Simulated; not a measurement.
# Mn12Y, a composed functional: a self-consistent calculation at fixed positions

Program: an electronic-structure code (development build), plane waves with its own PAW datasets. The cell is strained, with displaced atoms. It was generated, and needn't be a real material.

## Input

Lengths are in Å, energies in eV and positions fractional. Keys for the starting density, mixing and convergence are left out.

```yaml
crystal:
  lattice:
    - [-0.011156, -0.021389, 4.695535]
    - [4.244168, -4.269641, 2.357001]
    - [4.265415, 4.279732, -2.377135]
  atoms:
    - { symbol: Mn, position: [0.513453, 0.787594, 0.78956] }
    - { symbol: Mn, position: [0.272693, 0.222913, 0.767344] }
    - { symbol: Mn, position: [0.505518, 0.223397, 0.229745] }
    - { symbol: Mn, position: [0.724586, 0.775583, 0.224286] }
    - { symbol: "Y", position: [0.9823, 0.99788, 0.995271] }
    - { symbol: Mn, position: [0.509172, 0.009263, 0.499775] }
    - { symbol: Mn, position: [0.499837, 0.503951, 0.005732] }
    - { symbol: Mn, position: [0.002758, 0.003039, 0.497967] }
    - { symbol: Mn, position: [0.999978, 0.495631, 0.994812] }
    - { symbol: Mn, position: [0.999579, 0.370329, 0.357597] }
    - { symbol: Mn, position: [0.37249, 0.622125, 0.365637] }
    - { symbol: Mn, position: [0.009519, 0.634441, 0.647267] }
    - { symbol: Mn, position: [0.631442, 0.353473, 0.630126] }
kpoints:
  mp_grid: { grid: [5, 3, 3], shift: [0.0, 0.5, 0.0] }
magnetization:
  spin_polarized: false
scf:
  occupations: { method: fermi_dirac }
  lower_state_search: "off"
hamiltonian:
  pseudopotentials: { kind: paw }
  xc: { exchange: { b88: 0.77, pbe: 0.23 }, correlation: lyp }
basis:
  ecutwfc: 420
```

## Result

- Free energy: -50712.1619 eV per cell, -3900.9355 eV per atom (its zero depends on the PAW datasets)
- Energy extrapolated to zero smearing: -50711.8108 eV per cell
- Valence electrons: 191
- k-points at the start of the run: 23
- Spin: not polarised

Electrons near each atom are the smooth valence density's integral over a sphere (radii in Å: Mn 1.40, Y 1.40). The spheres may overlap, only waves up to 11 Å⁻¹ are summed, and the values aren't ionic charges.

| Atom | Electrons |
|---|---|
| Mn 1 | 14.83 |
| Mn 2 | 14.92 |
| Mn 3 | 14.94 |
| Mn 4 | 14.88 |
| Y 5 | 9.01 |
| Mn 6 | 15.12 |
| Mn 7 | 15.08 |
| Mn 8 | 15.09 |
| Mn 9 | 15.09 |
| Mn 10 | 14.80 |
| Mn 11 | 14.76 |
| Mn 12 | 14.74 |
| Mn 13 | 14.85 |

Long-wave Fourier components of the smooth valence density, as its integral over the cell times exp(-iG·r), in electrons:

| h k l | d, Å | Re | Im |
|---|---|---|---|
| 0 0 1 | 6.031 | -17.3 | -0.17 |
| 0 1 0 | 6.016 | -17.5 | -2.24 |
| 0 1 -1 | 4.264 | -18.9 | 1.94 |
| 0 1 1 | 4.255 | -19.7 | 6.42 |
| 1 1 -1 | 4.129 | -12.5 | -0.57 |
| 1 0 -1 | 4.119 | -12.5 | -0.60 |
| 1 1 0 | 4.103 | -14.3 | 3.69 |
| 1 0 0 | 4.097 | -13.3 | 2.22 |
| 0 0 2 | 3.015 | 0.58 | 1.95 |
| 0 2 0 | 3.008 | 3.80 | -0.62 |
| 1 1 -2 | 2.976 | 7.69 | 1.03 |
| 1 0 -2 | 2.971 | 4.01 | 0.88 |
| 1 2 -1 | 2.966 | 2.35 | 0.27 |
| 1 -1 -1 | 2.956 | 3.99 | 3.93 |

This state isn't known to be the ground state.
